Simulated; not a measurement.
# Pb2I2F2, PBE: a self-consistent calculation at fixed positions

Program: an electronic-structure code (development build), plane waves with its own PAW datasets. The cell is disordered. It was generated, and needn't be a real material.

## Input

Lengths are in Å, energies in eV and positions fractional. Keys for the starting density, mixing and convergence are left out.

```yaml
crystal:
  lattice:
    - [5.867318, -0.119083, -0.276179]
    - [0.345874, 5.926883, 0.489727]
    - [0.268802, -0.35263, 5.028489]
  atoms:
    - { symbol: Pb, position: [0.687727, 0.983787, 0.400952] }
    - { symbol: Pb, position: [0.012144, 0.478635, 0.302848] }
    - { symbol: I, position: [0.462489, 0.313766, 0.898493] }
    - { symbol: I, position: [0.223064, 0.820499, 0.776944] }
    - { symbol: F, position: [0.157505, 0.98994, 0.274603] }
    - { symbol: F, position: [0.915175, 0.166988, 0.904809] }
kpoints:
  mp_grid: { grid: [3, 3, 4], shift: [0.5, 0.5, 0.5] }
magnetization:
  spin_polarized: false
scf:
  occupations: { method: fermi_dirac }
  lower_state_search: "off"
hamiltonian:
  pseudopotentials: { kind: paw }
  xc: pbe
basis:
  ecutwfc: 420
```

## Result

- Free energy: -40453.7139 eV per cell, -6742.2856 eV per atom (its zero depends on the PAW datasets)
- Energy extrapolated to zero smearing: -40453.6538 eV per cell
- Valence electrons: 76
- k-points at the start of the run: 18
- Spin: not polarised

Electrons near each atom are the smooth valence density's integral over a sphere (radii in Å: Pb 1.40, I 1.40, F 0.96). The spheres may overlap, only waves up to 11 Å⁻¹ are summed, and the values aren't ionic charges.

| Atom | Electrons |
|---|---|
| Pb 1 | 11.71 |
| Pb 2 | 11.72 |
| I 3 | 15.00 |
| I 4 | 14.96 |
| F 5 | 6.60 |
| F 6 | 6.60 |

Long-wave Fourier components of the smooth valence density, as its integral over the cell times exp(-iG·r), in electrons:

| h k l | d, Å | Re | Im |
|---|---|---|---|
| 0 1 0 | 5.953 | 10.6 | -6.02 |
| 1 0 0 | 5.872 | 4.73 | -10.3 |
| 0 0 1 | 5.047 | 5.70 | 2.79 |
| 1 1 0 | 4.253 | 9.43 | 9.04 |
| 1 -1 0 | 4.111 | -11.9 | -5.40 |
| 0 1 1 | 3.879 | -7.23 | -10.9 |
| 1 0 1 | 3.841 | 5.46 | -19.4 |
| 0 1 -1 | 3.821 | -4.38 | -13.1 |
| 1 0 -1 | 3.814 | -16.2 | 4.38 |
| 1 1 1 | 3.278 | 9.81 | 21.4 |
| 1 1 -1 | 3.227 | 15.1 | -19.5 |
| 1 -1 -1 | 3.196 | -1.41 | -9.97 |
| 1 -1 1 | 3.179 | 16.3 | -8.09 |
| 0 2 0 | 2.977 | 3.56 | 14.2 |

This state isn't known to be the ground state.
